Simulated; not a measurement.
# AuPt, PBE: a self-consistent calculation at fixed positions

Program: an electronic-structure code (development build), plane waves with its own PAW datasets. The cell is a known structure type with other elements put in, at an estimated volume. It was generated, and needn't be a real material.

## Input

Lengths are in Å, energies in eV and positions fractional. Keys for the starting density, mixing and convergence are left out.

```yaml
crystal:
  lattice:
    - [3.956032, 0.0, 0.0]
    - [-0.037283, 3.955854, 0.0]
    - [-0.037283, -0.03764, 3.955675]
  atoms:
    - { symbol: Au, position: [0.0, 0.0, 0.0] }
    - { symbol: Pt, position: [0.5, 0.5, 0.5] }
kpoints:
  mp_grid: { grid: [5, 5, 5], shift: [0.5, 0.5, 0.5] }
magnetization:
  spin_polarized: false
scf:
  occupations: { method: fermi_dirac, width: 0.0817 }
  lower_state_search: "off"
hamiltonian:
  pseudopotentials: { kind: paw }
  xc: pbe
basis:
  ecutwfc: 420
```

## Result

- Free energy: -25668.7066 eV per cell, -12834.3533 eV per atom (its zero depends on the PAW datasets)
- Energy extrapolated to zero smearing: -25668.6835 eV per cell
- Valence electrons: 37
- k-points at the start of the run: 19
- Spin: not polarised

Electrons near each atom are the smooth valence density's integral over a sphere (radii in Å: Au 1.40, Pt 1.40). The spheres may overlap, only waves up to 11 Å⁻¹ are summed, and the values aren't ionic charges.

| Atom | Electrons |
|---|---|
| Au 1 | 17.44 |
| Pt 2 | 16.39 |

Long-wave Fourier components of the smooth valence density, as its integral over the cell times exp(-iG·r), in electrons:

| h k l | d, Å | Re | Im |
|---|---|---|---|
| 0 1 0 | 3.956 | 0.94 | 0.00 |
| 0 0 1 | 3.956 | 0.94 | 0.00 |
| 1 0 0 | 3.956 | 0.94 | 0.00 |
| 0 1 -1 | 2.811 | 21.2 | 0.00 |
| 1 0 -1 | 2.811 | 21.2 | 0.00 |
| 1 -1 0 | 2.811 | 21.2 | 0.00 |
| 0 1 1 | 2.784 | 21.0 | 0.00 |
| 1 0 1 | 2.784 | 21.0 | 0.00 |
| 1 1 0 | 2.784 | 21.0 | 0.00 |
| 1 1 -1 | 2.291 | 0.75 | 0.00 |
| 1 -1 1 | 2.291 | 0.75 | 0.00 |
| 1 -1 -1 | 2.291 | 0.75 | 0.00 |
| 1 1 1 | 2.262 | 0.75 | 0.00 |
| 0 2 0 | 1.978 | 13.4 | 0.00 |

This state isn't known to be the ground state.
